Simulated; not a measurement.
# Ca2Ni8Si2, a composed functional: a self-consistent calculation at fixed positions

Program: an electronic-structure code (development build), plane waves with its own PAW datasets. The cell is a known structure type with other elements put in, then strained and with its atoms displaced. It was generated, and needn't be a real material.

## Input

Lengths are in Å, energies in eV and positions fractional. Keys for the starting density, mixing and convergence are left out.

```yaml
crystal:
  lattice:
    - [2.732843, 4.572256, -0.004068]
    - [-2.564329, 4.474965, 0.004348]
    - [-0.01137, 0.000218, 6.815011]
  atoms:
    - { symbol: Ca, position: [0.000804, 0.009067, 0.505777] }
    - { symbol: Ni, position: [0.499931, 0.493464, 0.200985] }
    - { symbol: Ni, position: [0.507309, 0.0017, 0.20971] }
    - { symbol: Ni, position: [0.020996, 0.488074, 0.201837] }
    - { symbol: Ni, position: [0.999264, 0.491841, 0.798167] }
    - { symbol: Ni, position: [0.48463, 0.005709, 0.797133] }
    - { symbol: Ni, position: [0.498718, 0.494267, 0.793461] }
    - { symbol: Ni, position: [0.321219, 0.32784, 0.488179] }
    - { symbol: Ni, position: [0.685003, 0.666628, 0.500068] }
    - { symbol: Ca, position: [0.978989, 0.015745, 0.003136] }
    - { symbol: Si, position: [0.333185, 0.350328, 0.98433] }
    - { symbol: Si, position: [0.653135, 0.695412, 0.003076] }
kpoints:
  mp_grid: { grid: [4, 4, 3], shift: [0.0, 0.0, 0.0] }
magnetization:
  spin_polarized: false
scf:
  occupations: { method: gaussian, width: 0.18 }
  lower_state_search: "off"
hamiltonian:
  pseudopotentials: { kind: paw }
  xc: { exchange: slater, correlation: pbe }
basis:
  ecutwfc: 420
```

## Result

- Free energy: -50637.8229 eV per cell, -4219.8186 eV per atom (its zero depends on the PAW datasets)
- Energy extrapolated to zero smearing: -50637.7620 eV per cell
- Valence electrons: 172
- k-points at the start of the run: 26
- Spin: not polarised

Electrons near each atom are the smooth valence density's integral over a sphere (radii in Å: Ca 1.40, Ni 1.38, Si 1.40). The spheres may overlap, only waves up to 11 Å⁻¹ are summed, and the values aren't ionic charges.

| Atom | Electrons |
|---|---|
| Ca 1 | 8.49 |
| Ni 2 | 18.20 |
| Ni 3 | 18.23 |
| Ni 4 | 18.12 |
| Ni 5 | 18.20 |
| Ni 6 | 18.34 |
| Ni 7 | 18.26 |
| Ni 8 | 17.56 |
| Ni 9 | 17.51 |
| Ca 10 | 8.66 |
| Si 11 | 5.79 |
| Si 12 | 5.30 |

Long-wave Fourier components of the smooth valence density, as its integral over the cell times exp(-iG·r), in electrons:

| h k l | d, Å | Re | Im |
|---|---|---|---|
| 0 0 1 | 6.815 | 1.49 | -0.88 |
| 1 0 0 | 4.644 | -32.5 | -1.86 |
| 1 1 0 | 4.521 | -37.7 | 1.38 |
| 0 1 0 | 4.497 | -34.1 | -5.06 |
| 1 0 -1 | 3.843 | 3.15 | -1.02 |
| 1 0 1 | 3.833 | 1.98 | 0.42 |
| 1 1 1 | 3.768 | 11.5 | 2.17 |
| 1 1 -1 | 3.767 | 3.56 | 0.11 |
| 0 1 1 | 3.758 | 2.60 | -0.75 |
| 0 1 -1 | 3.748 | 4.27 | -1.09 |
| 0 0 2 | 3.408 | -28.0 | 1.92 |
| 1 0 -2 | 2.751 | 19.2 | 4.54 |
| 1 0 2 | 2.744 | 23.2 | 1.35 |
| 1 1 2 | 2.721 | 15.7 | -4.58 |

This state isn't known to be the ground state.
